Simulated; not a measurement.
# Ge4S, PBE: a self-consistent calculation at fixed positions

Program: an electronic-structure code (development build), plane waves with its own PAW datasets. The cell is a known structure type with other elements put in, then strained and with its atoms displaced. It was generated, and needn't be a real material.

## Input

Lengths are in Å, energies in eV and positions fractional. Keys for the starting density, mixing and convergence are left out.

```yaml
crystal:
  lattice:
    - [-0.117656, 4.068351, -0.128386]
    - [4.224013, -0.117656, 0.073794]
    - [1.963691, 2.131038, -5.157792]
  atoms:
    - { symbol: Ge, position: [0.742746, 0.254888, 0.471686] }
    - { symbol: Ge, position: [0.249437, 0.705836, 0.514538] }
    - { symbol: Ge, position: [0.34453, 0.393052, 0.268316] }
    - { symbol: Ge, position: [0.605543, 0.615878, 0.777166] }
    - { symbol: S, position: [0.002845, 0.014362, 0.005725] }
kpoints:
  mp_grid: { grid: [5, 5, 4], shift: [0.5, 0.5, 0.0] }
magnetization:
  spin_polarized: false
scf:
  occupations: { method: fermi_dirac }
  lower_state_search: "off"
hamiltonian:
  pseudopotentials: { kind: paw }
  xc: pbe
basis:
  ecutwfc: 420
```

## Result

- Free energy: -18078.4694 eV per cell, -3615.6939 eV per atom (its zero depends on the PAW datasets)
- Energy extrapolated to zero smearing: -18078.4353 eV per cell
- Valence electrons: 62
- k-points at the start of the run: 51
- Spin: not polarised

Electrons near each atom are the smooth valence density's integral over a sphere (radii in Å: Ge 1.40, S 1.32). The spheres may overlap, only waves up to 11 Å⁻¹ are summed, and the values aren't ionic charges.

| Atom | Electrons |
|---|---|
| Ge 1 | 13.18 |
| Ge 2 | 13.20 |
| Ge 3 | 13.43 |
| Ge 4 | 13.06 |
| S 5 | 5.10 |

Long-wave Fourier components of the smooth valence density, as its integral over the cell times exp(-iG·r), in electrons:

| h k l | d, Å | Re | Im |
|---|---|---|---|
| 0 0 1 | 5.121 | -18.5 | -1.30 |
| 0 1 0 | 3.945 | -16.4 | -0.29 |
| 0 1 1 | 3.856 | -10.2 | 2.10 |
| 1 0 1 | 3.853 | -9.31 | -0.17 |
| 1 0 0 | 3.697 | -11.3 | -2.37 |
| 1 -1 0 | 3.008 | 2.55 | 5.61 |
| 1 1 1 | 2.847 | 2.69 | -4.17 |
| 0 1 -1 | 2.696 | 18.6 | 1.54 |
| 1 0 2 | 2.694 | 8.50 | -2.23 |
| 1 -1 1 | 2.674 | 21.8 | -0.81 |
| 0 1 2 | 2.613 | 16.3 | -3.91 |
| 0 0 2 | 2.561 | 1.97 | 6.23 |
| 1 0 -1 | 2.538 | 11.8 | 3.73 |
| 1 -1 -1 | 2.520 | 17.3 | -2.77 |

This state isn't known to be the ground state.
